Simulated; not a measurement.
# Be4Te4, LDA: a self-consistent calculation at fixed positions

Program: an electronic-structure code (development build), plane waves with its own PAW datasets. The cell is strained, with displaced atoms. It was generated, and needn't be a real material.

## Input

Lengths are in Å, energies in eV and positions fractional. Keys for the starting density, mixing and convergence are left out.

```yaml
crystal:
  lattice:
    - [-2.806534, 0.034817, 2.825683]
    - [2.962613, -5.690412, 2.912128]
    - [2.890186, 5.687619, 2.978969]
  atoms:
    - { symbol: Be, position: [0.007716, 0.019609, 0.023913] }
    - { symbol: Be, position: [0.036106, 0.513936, 0.496575] }
    - { symbol: Be, position: [0.472062, 0.017113, 0.505828] }
    - { symbol: Be, position: [0.519022, 0.487325, 0.98169] }
    - { symbol: Te, position: [0.007815, 0.138398, 0.372325] }
    - { symbol: Te, position: [0.989652, 0.636238, 0.883575] }
    - { symbol: Te, position: [0.529739, 0.14621, 0.868203] }
    - { symbol: Te, position: [0.483644, 0.625163, 0.364931] }
kpoints:
  mp_grid: { grid: [5, 3, 3], shift: [0.5, 0.5, 0.5] }
magnetization:
  spin_polarized: false
scf:
  occupations: { method: cold, width: 0.0165 }
  lower_state_search: "off"
hamiltonian:
  pseudopotentials: { kind: paw }
  xc: lda
basis:
  ecutwfc: 420
```

## Result

- Free energy: -27663.7269 eV per cell, -3457.9659 eV per atom (its zero depends on the PAW datasets)
- Energy extrapolated to zero smearing: -27663.7269 eV per cell
- Valence electrons: 72
- k-points at the start of the run: 23
- Spin: not polarised

Electrons near each atom are the smooth valence density's integral over a sphere (radii in Å: Be 1.31, Te 1.40). The spheres may overlap, only waves up to 11 Å⁻¹ are summed, and the values aren't ionic charges.

| Atom | Electrons |
|---|---|
| Be 1 | 1.75 |
| Be 2 | 1.84 |
| Be 3 | 1.76 |
| Be 4 | 1.95 |
| Te 5 | 14.30 |
| Te 6 | 14.24 |
| Te 7 | 14.28 |
| Te 8 | 14.26 |

Long-wave Fourier components of the smooth valence density, as its integral over the cell times exp(-iG·r), in electrons:

| h k l | d, Å | Re | Im |
|---|---|---|---|
| 0 1 0 | 6.710 | -1.61 | -1.65 |
| 0 0 1 | 6.705 | 0.89 | -0.94 |
| 0 1 -1 | 5.688 | -1.65 | 0.19 |
| 0 1 1 | 4.152 | 0.03 | 1.53 |
| 1 0 0 | 3.982 | 0.20 | 0.83 |
| 0 2 -1 | 3.451 | -0.80 | 1.54 |
| 0 1 -2 | 3.449 | -1.72 | 2.28 |
| 1 0 1 | 3.447 | -2.70 | 2.70 |
| 1 -1 0 | 3.432 | -0.34 | 0.27 |
| 1 1 0 | 3.417 | 2.46 | 1.88 |
| 1 0 -1 | 3.401 | 3.50 | 3.73 |
| 0 2 0 | 3.355 | -3.19 | -41.0 |
| 0 0 2 | 3.352 | 1.31 | 41.0 |
| 1 -1 1 | 3.289 | 5.57 | -40.4 |

This state isn't known to be the ground state.
